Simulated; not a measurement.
# PbO2H2, PBE: a self-consistent calculation at fixed positions

Program: an electronic-structure code (development build), plane waves with its own PAW datasets. The cell is a known structure type with other elements put in, then strained and with its atoms displaced. It was generated, and needn't be a real material.

## Input

Lengths are in Å, energies in eV and positions fractional. Keys for the starting density, mixing and convergence are left out.

```yaml
crystal:
  lattice:
    - [1.797921, 3.079567, -0.020925]
    - [-1.798963, 3.080168, 0.001224]
    - [-0.030533, -0.015679, 4.948968]
  atoms:
    - { symbol: Pb, position: [0.01495, 0.984481, 0.022346] }
    - { symbol: O, position: [0.309289, 0.340816, 0.23323] }
    - { symbol: O, position: [0.653162, 0.690289, 0.761897] }
    - { symbol: H, position: [0.337728, 0.330644, 0.464115] }
    - { symbol: H, position: [0.656098, 0.675256, 0.551636] }
kpoints:
  mp_grid: { grid: [6, 6, 4], shift: [0.0, 0.5, 0.5] }
magnetization:
  spin_polarized: false
scf:
  occupations: { method: fermi_dirac, width: 0.0151 }
  lower_state_search: "off"
hamiltonian:
  pseudopotentials: { kind: paw }
  xc: pbe
basis:
  ecutwfc: 420
```

## Result

- Free energy: -13071.4287 eV per cell, -2614.2857 eV per atom (its zero depends on the PAW datasets)
- Energy extrapolated to zero smearing: -13071.4287 eV per cell
- Valence electrons: 28
- k-points at the start of the run: 72
- Spin: not polarised

Electrons near each atom are the smooth valence density's integral over a sphere (radii in Å: Pb 1.40, O 0.95, H 0.66). The spheres may overlap, only waves up to 11 Å⁻¹ are summed, and the values aren't ionic charges.

| Atom | Electrons |
|---|---|
| Pb 1 | 12.09 |
| O 2 | 5.74 |
| O 3 | 5.76 |
| H 4 | 0.70 |
| H 5 | 0.89 |

Long-wave Fourier components of the smooth valence density, as its integral over the cell times exp(-iG·r), in electrons:

| h k l | d, Å | Re | Im |
|---|---|---|---|
| 0 0 1 | 4.949 | 10.2 | -1.36 |
| 0 1 0 | 3.107 | 3.07 | 1.16 |
| 1 0 0 | 3.105 | 2.86 | -1.19 |
| 1 1 0 | 3.080 | 1.97 | -0.09 |
| 1 0 -1 | 2.647 | 14.1 | 1.09 |
| 0 1 1 | 2.640 | -0.90 | 0.30 |
| 1 1 -1 | 2.622 | -0.48 | 0.92 |
| 0 1 -1 | 2.622 | 13.8 | 0.74 |
| 1 0 1 | 2.614 | -0.91 | -2.49 |
| 1 1 1 | 2.607 | 13.3 | -0.68 |
| 0 0 2 | 2.474 | -1.29 | -1.98 |
| 1 0 -2 | 1.948 | 7.11 | 1.03 |
| 0 1 2 | 1.942 | 5.79 | -0.87 |
| 1 1 -2 | 1.935 | 6.38 | 1.11 |

This state isn't known to be the ground state.
